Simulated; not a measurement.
# K2H2Br2, r2SCAN: a self-consistent calculation at fixed positions

Program: an electronic-structure code (development build), plane waves with its own PAW datasets. The cell is a known structure type with other elements put in, then strained and with its atoms displaced. It was generated, and needn't be a real material.

## Input

Lengths are in Å, energies in eV and positions fractional. Keys for the starting density, mixing and convergence are left out.

```yaml
crystal:
  lattice:
    - [4.345466, 0.145364, -0.167304]
    - [0.145364, 4.473596, -0.034635]
    - [-0.273349, -0.056589, 7.120898]
  atoms:
    - { symbol: K, position: [0.017588, 0.523172, 0.228716] }
    - { symbol: K, position: [0.466071, 0.963877, 0.792154] }
    - { symbol: H, position: [0.030942, 0.980378, 0.995267] }
    - { symbol: H, position: [0.524508, 0.483543, 0.00043] }
    - { symbol: Br, position: [0.984387, 0.535468, 0.679196] }
    - { symbol: Br, position: [0.474343, 0.98714, 0.32594] }
kpoints:
  mp_grid: { grid: [4, 4, 3], shift: [0.0, 0.0, 0.0] }
magnetization:
  spin_polarized: false
scf:
  occupations: { method: gaussian, width: 0.1125 }
  lower_state_search: "off"
hamiltonian:
  pseudopotentials: { kind: paw }
  xc: r2scan
basis:
  ecutwfc: 500
```

## Result

- Free energy: -8704.1479 eV per cell, -1450.6913 eV per atom (its zero depends on the PAW datasets)
- Energy extrapolated to zero smearing: -8704.1204 eV per cell
- Valence electrons: 34
- k-points at the start of the run: 26
- Spin: not polarised

Electrons near each atom are the smooth valence density's integral over a sphere (radii in Å: K 1.40, H 0.66, Br 1.40). The spheres may overlap, only waves up to 11 Å⁻¹ are summed, and the values aren't ionic charges.

| Atom | Electrons |
|---|---|
| K 1 | 7.87 |
| K 2 | 7.88 |
| H 3 | 0.49 |
| H 4 | 0.50 |
| Br 5 | 6.03 |
| Br 6 | 6.03 |

Long-wave Fourier components of the smooth valence density, as its integral over the cell times exp(-iG·r), in electrons:

| h k l | d, Å | Re | Im |
|---|---|---|---|
| 0 0 1 | 7.105 | -0.40 | -0.09 |
| 0 1 0 | 4.466 | -0.02 | 3.90 |
| 1 0 0 | 4.329 | 0.12 | -2.42 |
| 1 0 -1 | 3.829 | -0.30 | 4.07 |
| 0 1 -1 | 3.801 | 1.55 | -4.48 |
| 0 1 1 | 3.761 | -0.40 | 4.34 |
| 1 0 1 | 3.578 | -0.97 | -4.72 |
| 0 0 2 | 3.552 | -13.7 | 1.58 |
| 1 1 0 | 3.215 | -15.0 | -1.38 |
| 1 -1 0 | 3.012 | -14.5 | -1.63 |
| 1 1 -1 | 3.003 | -0.47 | -0.67 |
| 1 1 1 | 2.860 | 4.05 | 0.04 |
| 1 0 -2 | 2.855 | -1.64 | 9.15 |
| 1 -1 -1 | 2.819 | 1.11 | -0.12 |

This state isn't known to be the ground state.
